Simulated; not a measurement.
# S4Nb2Sn2, PBE +U: a self-consistent calculation at fixed positions

Program: an electronic-structure code (development build), plane waves with its own PAW datasets. The cell matches entry 1524323 of the Crystallography Open Database, at 0.996 times its volume per atom.

## Input

Lengths are in Å, energies in eV and positions fractional. Keys for the starting density, mixing and convergence are left out.

```yaml
crystal:
  lattice:
    - [3.319571, 0.0, 0.0]
    - [-1.659785, 2.874834, 0.0]
    - [0.0, 0.0, 17.346853]
  atoms:
    - { symbol: S, position: [0.0, 0.0, 0.16] }
    - { symbol: S, position: [0.0, 0.0, 0.66] }
    - { symbol: S, position: [0.0, 0.0, 0.34] }
    - { symbol: S, position: [0.0, 0.0, 0.84] }
    - { symbol: Nb, position: [0.3333, 0.6667, 0.25] }
    - { symbol: Nb, position: [0.6666, 0.3333, 0.75] }
    - { symbol: Sn, position: [0.0, 0.0, 0.0] }
    - { symbol: Sn, position: [0.0, 0.0, 0.5] }
kpoints:
  mp_grid: { grid: [6, 6, 1], shift: [0.0, 0.0, 0.0] }
magnetization:
  spin_polarized: true
scf:
  occupations: { method: fermi_dirac }
hamiltonian:
  pseudopotentials: { kind: paw }
  xc: pbe
  hubbard:
    projectors: all-electron-ortho-atomic
    sites:
      - { species: Nb, l: d, u_eff: 0.75 }
      - { species: S, l: p, u_eff: 0.0 }
    v: [{ species: [Nb, S], l: [d, p], v: 1.01, r_cut: 2.966 }]
basis:
  ecutwfc: 420
```

## Result

- Free energy: -24769.3678 eV per cell, -3096.1710 eV per atom (its zero depends on the PAW datasets)
- Energy extrapolated to zero smearing: -24769.3224 eV per cell
- Valence electrons: 78
- k-points at the start of the run: 13
- Spin: collinear, with every site's spin moment under 0.01 μB

Electrons near each atom are the smooth valence density's integral over a sphere (radii in Å: S 1.32, Nb 1.40, Sn 1.40). The spheres may overlap, only waves up to 11 Å⁻¹ are summed, and the values aren't ionic charges.

| Atom | Electrons |
|---|---|
| S 1 | 5.51 |
| S 2 | 5.51 |
| S 3 | 5.51 |
| S 4 | 5.51 |
| Nb 5 | 11.55 |
| Nb 6 | 11.55 |
| Sn 7 | 12.10 |
| Sn 8 | 12.10 |

Long-wave Fourier components of the smooth valence density, as its integral over the cell times exp(-iG·r), in electrons:

| h k l | d, Å | Re | Im |
|---|---|---|---|
| 0 0 2 | 8.673 | -7.24 | 0.00 |
| 0 0 4 | 4.337 | 29.0 | 0.00 |
| 0 0 6 | 2.891 | 12.6 | 0.00 |
| 0 1 0 | 2.875 | 18.8 | 0.00 |
| 1 0 0 | 2.875 | 18.8 | 0.00 |
| 1 -1 0 | 2.875 | 18.8 | 0.00 |
| 0 1 1 | 2.836 | 11.0 | 0.00 |
| 0 1 -1 | 2.836 | -11.0 | 0.00 |
| 1 0 1 | 2.836 | -11.0 | 0.00 |
| 1 0 -1 | 2.836 | 11.0 | 0.00 |
| 1 -1 1 | 2.836 | 11.0 | 0.00 |
| 1 -1 -1 | 2.836 | -11.0 | 0.00 |
| 0 1 2 | 2.729 | 17.1 | 0.00 |
| 0 1 -2 | 2.729 | 17.1 | 0.00 |

This state isn't known to be the ground state.
